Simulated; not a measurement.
# Hg6Se4Cl4, r2SCAN: a self-consistent calculation at fixed positions

Program: an electronic-structure code (development build), plane waves with its own PAW datasets. The cell is a known structure type with other elements put in, at an estimated volume. It was generated, and needn't be a real material.

## Input

Lengths are in Å, energies in eV and positions fractional. Keys for the starting density, mixing and convergence are left out.

```yaml
crystal:
  lattice:
    - [-4.625, 4.625, 4.625]
    - [4.625, -4.625, 4.625]
    - [4.625, 4.625, -4.625]
  atoms:
    - { symbol: Hg, position: [0.25, 0.5529, 0.3029] }
    - { symbol: Hg, position: [0.75, 0.9471, 0.1971] }
    - { symbol: Hg, position: [0.3029, 0.25, 0.5529] }
    - { symbol: Hg, position: [0.1971, 0.75, 0.9471] }
    - { symbol: Hg, position: [0.5529, 0.3029, 0.25] }
    - { symbol: Hg, position: [0.9471, 0.1971, 0.75] }
    - { symbol: Se, position: [0.5418, 0.5418, 0.5418] }
    - { symbol: Se, position: [0.5, 0.0, 0.9582] }
    - { symbol: Se, position: [0.9582, 0.5, 0.0] }
    - { symbol: Se, position: [0.0, 0.9582, 0.5] }
    - { symbol: Cl, position: [0.0214, 0.0214, 0.0214] }
    - { symbol: Cl, position: [0.5, 0.0, 0.4786] }
    - { symbol: Cl, position: [0.4786, 0.5, 0.0] }
    - { symbol: Cl, position: [0.0, 0.4786, 0.5] }
kpoints:
  mp_grid: { grid: [3, 3, 3], shift: [0.0, 0.0, 0.0] }
magnetization:
  spin_polarized: false
scf:
  occupations: { method: fermi_dirac, width: 0.0652 }
  lower_state_search: "off"
hamiltonian:
  pseudopotentials: { kind: paw }
  xc: r2scan
basis:
  ecutwfc: 500
```

## Result

- Free energy: -109221.5008 eV per cell, -7801.5358 eV per atom (its zero depends on the PAW datasets)
- Energy extrapolated to zero smearing: -109221.5008 eV per cell
- Valence electrons: 212
- k-points at the start of the run: 4
- Spin: not polarised

Electrons near each atom are the smooth valence density's integral over a sphere (radii in Å: Hg 1.40, Se 1.40, Cl 1.28). The spheres may overlap, only waves up to 11 Å⁻¹ are summed, and the values aren't ionic charges.

| Atom | Electrons |
|---|---|
| Hg 1 | 18.54 |
| Hg 2 | 18.54 |
| Hg 3 | 18.54 |
| Hg 4 | 18.54 |
| Hg 5 | 18.54 |
| Hg 6 | 18.54 |
| Se 7 | 15.03 |
| Se 8 | 15.03 |
| Se 9 | 15.03 |
| Se 10 | 15.03 |
| Cl 11 | 6.17 |
| Cl 12 | 6.17 |
| Cl 13 | 6.17 |
| Cl 14 | 6.17 |

Long-wave Fourier components of the smooth valence density, as its integral over the cell times exp(-iG·r), in electrons:

| h k l | d, Å | Re | Im |
|---|---|---|---|
| 0 0 1 | 6.541 | 0.00 | -16.2 |
| 0 1 0 | 6.541 | 0.00 | -16.2 |
| 0 1 -1 | 6.541 | 0.00 | 16.2 |
| 1 0 0 | 6.541 | 0.00 | -16.2 |
| 1 0 -1 | 6.541 | 0.00 | -16.2 |
| 1 -1 0 | 6.541 | 0.00 | 16.2 |
| 1 1 -1 | 4.625 | -55.6 | 0.00 |
| 1 -1 1 | 4.625 | -55.6 | 0.00 |
| 1 -1 -1 | 4.625 | -55.6 | 0.00 |
| 0 2 -1 | 3.776 | -16.1 | 29.8 |
| 1 1 0 | 3.776 | 16.1 | 29.8 |
| 1 1 -2 | 3.776 | -16.1 | -29.8 |
| 2 0 -1 | 3.776 | 16.1 | -29.8 |
| 2 -1 0 | 3.776 | -16.1 | 29.8 |

This state isn't known to be the ground state.
